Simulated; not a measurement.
# O2Ge2La2Cu2, revPBE: a self-consistent calculation at fixed positions

Program: an electronic-structure code (development build), plane waves with its own PAW datasets. The cell is a known structure type with other elements put in, then strained and with its atoms displaced. It was generated, and needn't be a real material.

## Input

Lengths are in Å, energies in eV and positions fractional. Keys for the starting density, mixing and convergence are left out.

```yaml
crystal:
  lattice:
    - [3.869524, 0.003492, -0.001172]
    - [0.003492, 3.853421, 0.005008]
    - [-0.002497, 0.010674, 8.220127]
  atoms:
    - { symbol: O, position: [0.232696, 0.751991, 0.997573] }
    - { symbol: O, position: [0.757109, 0.240506, 0.005277] }
    - { symbol: Ge, position: [0.260471, 0.238467, 0.661611] }
    - { symbol: Ge, position: [0.75103, 0.759457, 0.332433] }
    - { symbol: La, position: [0.21475, 0.226111, 0.149425] }
    - { symbol: La, position: [0.733108, 0.757913, 0.859112] }
    - { symbol: Cu, position: [0.228099, 0.714715, 0.506684], spin: 1, spin_axis: [0.00882, -0.91772, -0.39713] }
    - { symbol: Cu, position: [0.760585, 0.222368, 0.508639], spin: 1, spin_axis: [-0.99251, 0.07813, -0.09393] }
kpoints:
  mp_grid: { grid: [5, 5, 3], shift: [0.0, 0.0, 0.0] }
magnetization:
  noncollinear: true
  spin_orbit: false
scf:
  occupations: { method: fermi_dirac, width: 0.0184 }
hamiltonian:
  pseudopotentials: { kind: paw }
  xc: revpbe
basis:
  ecutwfc: 420
```

## Result

- Free energy: -35512.4696 eV per cell, -4439.0587 eV per atom (its zero depends on the PAW datasets)
- Energy extrapolated to zero smearing: -35512.4656 eV per cell
- Valence electrons: 100
- k-points at the start of the run: 38
- Spin: spinor wavefunctions, with every site's spin moment under 0.01 μB

Electrons near each atom are the smooth valence density's integral over a sphere (radii in Å: O 0.95, Ge 1.40, La 1.40, Cu 1.40). The spheres may overlap, only waves up to 11 Å⁻¹ are summed, and the values aren't ionic charges.

| Atom | Electrons |
|---|---|
| O 1 | 5.80 |
| O 2 | 5.81 |
| Ge 3 | 13.35 |
| Ge 4 | 13.21 |
| La 5 | 8.54 |
| La 6 | 8.54 |
| Cu 7 | 18.97 |
| Cu 8 | 18.95 |

Long-wave Fourier components of the smooth valence density, as its integral over the cell times exp(-iG·r), in electrons:

| h k l | d, Å | Re | Im |
|---|---|---|---|
| 0 0 1 | 8.220 | -26.8 | 1.09 |
| 0 0 2 | 4.110 | 29.0 | -3.56 |
| 1 0 0 | 3.869 | 4.06 | 0.26 |
| 0 1 0 | 3.853 | 2.24 | -0.09 |
| 1 0 -1 | 3.502 | -11.8 | 2.38 |
| 1 0 1 | 3.500 | 8.30 | -1.32 |
| 0 1 1 | 3.493 | 10.9 | 0.43 |
| 0 1 -1 | 3.486 | -8.88 | 1.06 |
| 1 0 -2 | 2.818 | 26.2 | 0.60 |
| 1 0 2 | 2.817 | -18.9 | -0.98 |
| 0 1 2 | 2.815 | -25.2 | -0.81 |
| 0 1 -2 | 2.808 | 22.9 | 0.13 |
| 0 0 3 | 2.740 | -6.94 | 5.33 |
| 1 1 0 | 2.733 | 10.4 | 5.98 |

This state isn't known to be the ground state.
